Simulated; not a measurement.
# Zn8Sb8, PBE: a self-consistent calculation at fixed positions

Program: an electronic-structure code (development build), plane waves with its own PAW datasets. The cell matches entry 9008882 of the Crystallography Open Database, at 0.984 times its volume per atom.

## Input

Lengths are in Å, energies in eV and positions fractional. Keys for the starting density, mixing and convergence are left out.

```yaml
crystal:
  lattice:
    - [6.184357, 0.0, 0.0]
    - [0.0, 7.699116, 0.0]
    - [0.0, 0.0, 8.071093]
  atoms:
    - { symbol: Zn, position: [0.4539, 0.1115, 0.8673] }
    - { symbol: Zn, position: [0.0461, 0.8885, 0.3673] }
    - { symbol: Zn, position: [0.9539, 0.3885, 0.1327] }
    - { symbol: Zn, position: [0.5461, 0.6115, 0.6327] }
    - { symbol: Zn, position: [0.5461, 0.8885, 0.1327] }
    - { symbol: Zn, position: [0.9539, 0.1115, 0.6327] }
    - { symbol: Zn, position: [0.0461, 0.6115, 0.8673] }
    - { symbol: Zn, position: [0.4539, 0.3885, 0.3673] }
    - { symbol: Sb, position: [0.142, 0.0841, 0.1083] }
    - { symbol: Sb, position: [0.358, 0.9159, 0.6083] }
    - { symbol: Sb, position: [0.642, 0.4159, 0.8917] }
    - { symbol: Sb, position: [0.858, 0.5841, 0.3917] }
    - { symbol: Sb, position: [0.858, 0.9159, 0.8917] }
    - { symbol: Sb, position: [0.642, 0.0841, 0.3917] }
    - { symbol: Sb, position: [0.358, 0.5841, 0.1083] }
    - { symbol: Sb, position: [0.142, 0.4159, 0.6083] }
kpoints:
  mp_grid: { grid: [3, 3, 3], shift: [0.0, 0.5, 0.0] }
magnetization:
  spin_polarized: false
scf:
  occupations: { method: fermi_dirac }
  lower_state_search: "off"
hamiltonian:
  pseudopotentials: { kind: paw }
  xc: pbe
basis:
  ecutwfc: 420
```

## Result

- Free energy: -78428.4369 eV per cell, -4901.7773 eV per atom (its zero depends on the PAW datasets)
- Energy extrapolated to zero smearing: -78428.4279 eV per cell
- Valence electrons: 216
- k-points at the start of the run: 8
- Spin: not polarised

Electrons near each atom are the smooth valence density's integral over a sphere (radii in Å: Zn 1.40, Sb 1.40). The spheres may overlap, only waves up to 11 Å⁻¹ are summed, and the values aren't ionic charges.

| Atom | Electrons |
|---|---|
| Zn 1 | 11.22 |
| Zn 2 | 11.22 |
| Zn 3 | 11.22 |
| Zn 4 | 11.22 |
| Zn 5 | 11.22 |
| Zn 6 | 11.22 |
| Zn 7 | 11.22 |
| Zn 8 | 11.22 |
| Sb 9 | 13.20 |
| Sb 10 | 13.20 |
| Sb 11 | 13.20 |
| Sb 12 | 13.20 |
| Sb 13 | 13.20 |
| Sb 14 | 13.20 |
| Sb 15 | 13.20 |
| Sb 16 | 13.20 |

Long-wave Fourier components of the smooth valence density, as its integral over the cell times exp(-iG·r), in electrons:

| h k l | d, Å | Re | Im |
|---|---|---|---|
| 1 1 1 | 4.139 | -1.11 | 0.00 |
| 1 1 -1 | 4.139 | -1.11 | 0.00 |
| 1 -1 1 | 4.139 | -1.11 | 0.00 |
| 1 -1 -1 | 4.139 | -1.11 | 0.00 |
| 0 0 2 | 4.035 | 10.7 | 0.00 |
| 0 2 0 | 3.850 | 54.5 | 0.00 |
| 0 2 1 | 3.475 | 9.44 | 0.00 |
| 0 2 -1 | 3.475 | -9.44 | 0.00 |
| 1 0 2 | 3.380 | -39.0 | 0.00 |
| 1 0 -2 | 3.380 | 39.0 | 0.00 |
| 1 1 2 | 3.095 | -64.7 | 0.00 |
| 1 1 -2 | 3.095 | 64.7 | 0.00 |
| 1 -1 2 | 3.095 | 64.7 | 0.00 |
| 1 -1 -2 | 3.095 | -64.7 | 0.00 |

This state isn't known to be the ground state.
